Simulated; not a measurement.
# O8H4Ga4P, PBE: a self-consistent calculation at fixed positions

Program: an electronic-structure code (development build), plane waves with its own PAW datasets. The cell is a crystal's, with a point defect. It was generated, and needn't be a real material.

## Input

Lengths are in Å, energies in eV and positions fractional. Keys for the starting density, mixing and convergence are left out.

```yaml
crystal:
  lattice:
    - [4.759639, 0.030405, -0.068367]
    - [0.065839, 9.858621, 0.113599]
    - [-0.044902, 0.034455, 3.123682]
  atoms:
    - { symbol: O, position: [0.713687, 0.187147, 0.254237] }
    - { symbol: O, position: [0.306892, 0.810878, 0.726066] }
    - { symbol: O, position: [0.203064, 0.295932, 0.723466] }
    - { symbol: O, position: [0.798805, 0.688237, 0.269046] }
    - { symbol: H, position: [0.379901, 0.088512, 0.241574] }
    - { symbol: H, position: [0.59748, 0.904221, 0.755814] }
    - { symbol: H, position: [0.894416, 0.410358, 0.739647] }
    - { symbol: H, position: [0.091515, 0.593168, 0.253248] }
    - { symbol: Ga, position: [0.047748, 0.856167, 0.278415] }
    - { symbol: Ga, position: [0.939009, 0.145927, 0.744866] }
    - { symbol: Ga, position: [0.554126, 0.628585, 0.73982] }
    - { symbol: Ga, position: [0.443406, 0.348481, 0.266309] }
    - { symbol: O, position: [0.192636, 0.053327, 0.246443] }
    - { symbol: O, position: [0.814964, 0.943071, 0.767351] }
    - { symbol: O, position: [0.676493, 0.446, 0.752614] }
    - { symbol: O, position: [0.309271, 0.552861, 0.241365] }
    - { symbol: P, position: [0.045246, 0.633779, 0.811566] }
kpoints:
  mp_grid: { grid: [4, 2, 6], shift: [0.5, 0.5, 0.0] }
magnetization:
  spin_polarized: false
scf:
  occupations: { method: fermi_dirac }
  lower_state_search: "off"
hamiltonian:
  pseudopotentials: { kind: paw }
  xc: pbe
basis:
  ecutwfc: 420
```

## Result

- Free energy: -20482.8952 eV per cell, -1204.8762 eV per atom (its zero depends on the PAW datasets)
- Energy extrapolated to zero smearing: -20482.8306 eV per cell
- Valence electrons: 109
- k-points at the start of the run: 24
- Spin: not polarised

Electrons near each atom are the smooth valence density's integral over a sphere (radii in Å: O 0.95, H 0.66, Ga 1.40, P 1.39). The spheres may overlap, only waves up to 11 Å⁻¹ are summed, and the values aren't ionic charges.

| Atom | Electrons |
|---|---|
| O 1 | 5.72 |
| O 2 | 5.70 |
| O 3 | 5.70 |
| O 4 | 5.78 |
| H 5 | 1.06 |
| H 6 | 0.77 |
| H 7 | 0.77 |
| H 8 | 0.97 |
| Ga 9 | 12.64 |
| Ga 10 | 12.67 |
| Ga 11 | 13.00 |
| Ga 12 | 12.45 |
| O 13 | 5.90 |
| O 14 | 5.79 |
| O 15 | 5.84 |
| O 16 | 5.86 |
| P 17 | 5.61 |

Long-wave Fourier components of the smooth valence density, as its integral over the cell times exp(-iG·r), in electrons:

| h k l | d, Å | Re | Im |
|---|---|---|---|
| 0 1 0 | 9.856 | -3.00 | 2.07 |
| 0 2 0 | 4.928 | -8.01 | -4.56 |
| 1 0 0 | 4.758 | 3.05 | -0.42 |
| 1 1 0 | 4.308 | 26.6 | 3.09 |
| 1 -1 0 | 4.262 | 25.9 | -2.47 |
| 1 2 0 | 3.446 | 9.96 | -1.21 |
| 1 -2 0 | 3.400 | -13.4 | 3.03 |
| 0 3 0 | 3.285 | -0.47 | 6.24 |
| 0 0 1 | 3.122 | -3.93 | 2.12 |
| 0 1 1 | 2.996 | -1.30 | -2.34 |
| 0 1 -1 | 2.957 | 0.86 | 1.75 |
| 1 3 0 | 2.721 | -19.1 | -2.30 |
| 1 -3 0 | 2.687 | -19.9 | -0.72 |
| 0 2 1 | 2.665 | 13.7 | -0.90 |

This state isn't known to be the ground state.
